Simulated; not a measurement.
# Ca2Ni2Sn2H2, a composed functional: a self-consistent calculation at fixed positions

Program: an electronic-structure code (development build), plane waves with its own PAW datasets. The cell is a known structure type with other elements put in, at an estimated volume. It was generated, and needn't be a real material.

## Input

Lengths are in Å, energies in eV and positions fractional. Keys for the starting density, mixing and convergence are left out.

```yaml
crystal:
  lattice:
    - [4.192797, 0.0, 0.0]
    - [0.0, 4.192797, 0.0]
    - [0.0, 0.0, 8.134687]
  atoms:
    - { symbol: Ca, position: [0.25, 0.25, 0.15473] }
    - { symbol: Ca, position: [0.75, 0.75, 0.84527] }
    - { symbol: Ni, position: [0.75, 0.25, 0.5] }
    - { symbol: Ni, position: [0.25, 0.75, 0.5] }
    - { symbol: Sn, position: [0.25, 0.25, 0.65441] }
    - { symbol: Sn, position: [0.75, 0.75, 0.34559] }
    - { symbol: H, position: [0.75, 0.25, 0.0] }
    - { symbol: H, position: [0.25, 0.75, 0.0] }
kpoints:
  mp_grid: { grid: [4, 4, 3], shift: [0.5, 0.5, 0.5] }
magnetization:
  spin_polarized: false
scf:
  occupations: { method: fermi_dirac }
  lower_state_search: "off"
hamiltonian:
  pseudopotentials: { kind: paw }
  xc: { exchange: { rpw86: 0.88, rpbe: 0.12 }, correlation: pbe }
basis:
  ecutwfc: 420
```

## Result

- Free energy: -27569.0901 eV per cell, -3446.1363 eV per atom (its zero depends on the PAW datasets)
- Energy extrapolated to zero smearing: -27569.0433 eV per cell
- Valence electrons: 86
- k-points at the start of the run: 6
- Spin: not polarised

Electrons near each atom are the smooth valence density's integral over a sphere (radii in Å: Ca 1.40, Ni 1.38, Sn 1.40, H 0.66). The spheres may overlap, only waves up to 11 Å⁻¹ are summed, and the values aren't ionic charges.

| Atom | Electrons |
|---|---|
| Ca 1 | 8.36 |
| Ca 2 | 8.36 |
| Ni 3 | 17.86 |
| Ni 4 | 17.86 |
| Sn 5 | 12.59 |
| Sn 6 | 12.59 |
| H 7 | 0.65 |
| H 8 | 0.65 |

Long-wave Fourier components of the smooth valence density, as its integral over the cell times exp(-iG·r), in electrons:

| h k l | d, Å | Re | Im |
|---|---|---|---|
| 0 0 1 | 8.135 | -36.9 | 0.00 |
| 0 0 2 | 4.067 | 20.1 | 0.00 |
| 0 1 1 | 3.727 | 5.05 | 0.00 |
| 0 1 -1 | 3.727 | -5.05 | 0.00 |
| 1 0 1 | 3.727 | 5.05 | 0.00 |
| 1 0 -1 | 3.727 | -5.05 | 0.00 |
| 1 1 0 | 2.965 | 1.50 | 0.00 |
| 1 -1 0 | 2.965 | -1.50 | 0.00 |
| 0 1 2 | 2.919 | -25.0 | 0.00 |
| 0 1 -2 | 2.919 | 25.0 | 0.00 |
| 1 0 2 | 2.919 | -25.0 | 0.00 |
| 1 0 -2 | 2.919 | 25.0 | 0.00 |
| 1 1 1 | 2.785 | -22.1 | 0.00 |
| 1 1 -1 | 2.785 | -22.1 | 0.00 |

This state isn't known to be the ground state.
